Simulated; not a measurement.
# Ba2Si2O6Mg, r2SCAN: a self-consistent calculation at fixed positions

Program: an electronic-structure code (development build), plane waves with its own PAW datasets. The cell is a known structure type with other elements put in, then strained and with its atoms displaced. It was generated, and needn't be a real material.

## Input

Lengths are in Å, energies in eV and positions fractional. Keys for the starting density, mixing and convergence are left out.

```yaml
crystal:
  lattice:
    - [2.692224, 4.666216, -0.014002]
    - [-2.75614, 4.703118, 0.011389]
    - [-0.004863, -3.124666, 5.597555]
  atoms:
    - { symbol: Ba, position: [0.207413, 0.26469, 0.666999] }
    - { symbol: Ba, position: [0.77296, 0.780228, 0.326791] }
    - { symbol: Si, position: [0.390825, 0.423926, 0.223827] }
    - { symbol: Si, position: [0.582755, 0.575925, 0.750027] }
    - { symbol: O, position: [0.2632, 0.728067, 0.229967] }
    - { symbol: O, position: [0.261603, 0.26596, 0.241363] }
    - { symbol: O, position: [0.7216, 0.285109, 0.252568] }
    - { symbol: O, position: [0.755871, 0.280723, 0.776017] }
    - { symbol: O, position: [0.275826, 0.737667, 0.766865] }
    - { symbol: O, position: [0.742704, 0.717823, 0.771966] }
    - { symbol: Mg, position: [0.987866, 0.022412, 0.007629] }
kpoints:
  mp_grid: { grid: [4, 4, 3], shift: [0.5, 0.0, 0.0] }
magnetization:
  spin_polarized: false
scf:
  occupations: { method: fermi_dirac }
  lower_state_search: "off"
hamiltonian:
  pseudopotentials: { kind: paw }
  xc: r2scan
basis:
  ecutwfc: 500
```

## Result

- Free energy: -18551.8467 eV per cell, -1686.5315 eV per atom (its zero depends on the PAW datasets)
- Energy extrapolated to zero smearing: -18551.8141 eV per cell
- Valence electrons: 74
- k-points at the start of the run: 24
- Spin: not polarised

Electrons near each atom are the smooth valence density's integral over a sphere (radii in Å: Ba 1.40, Si 1.40, O 0.95, Mg 1.40). The spheres may overlap, only waves up to 11 Å⁻¹ are summed, and the values aren't ionic charges.

| Atom | Electrons |
|---|---|
| Ba 1 | 7.50 |
| Ba 2 | 7.42 |
| Si 3 | 9.25 |
| Si 4 | 9.77 |
| O 5 | 6.02 |
| O 6 | 6.04 |
| O 7 | 5.96 |
| O 8 | 6.03 |
| O 9 | 5.99 |
| O 10 | 6.10 |
| Mg 11 | 9.33 |

Long-wave Fourier components of the smooth valence density, as its integral over the cell times exp(-iG·r), in electrons:

| h k l | d, Å | Re | Im |
|---|---|---|---|
| 0 0 1 | 5.596 | 5.56 | -0.57 |
| 0 1 0 | 4.569 | -0.29 | -1.30 |
| 1 1 -1 | 4.513 | 4.39 | -0.56 |
| 1 0 0 | 4.500 | 4.25 | 0.35 |
| 0 1 -1 | 4.112 | 9.93 | 1.58 |
| 1 0 -1 | 4.104 | 9.95 | -0.34 |
| 1 1 0 | 4.090 | 10.1 | -1.47 |
| 0 1 1 | 3.154 | 2.59 | -1.59 |
| 1 1 -2 | 3.127 | 1.24 | 0.77 |
| 1 0 1 | 3.112 | 1.95 | 1.12 |
| 0 0 2 | 2.798 | -23.4 | 1.06 |
| 1 0 -2 | 2.740 | 17.5 | 1.15 |
| 0 1 -2 | 2.729 | 16.5 | -1.02 |
| 1 1 1 | 2.728 | 15.8 | -1.04 |

This state isn't known to be the ground state.
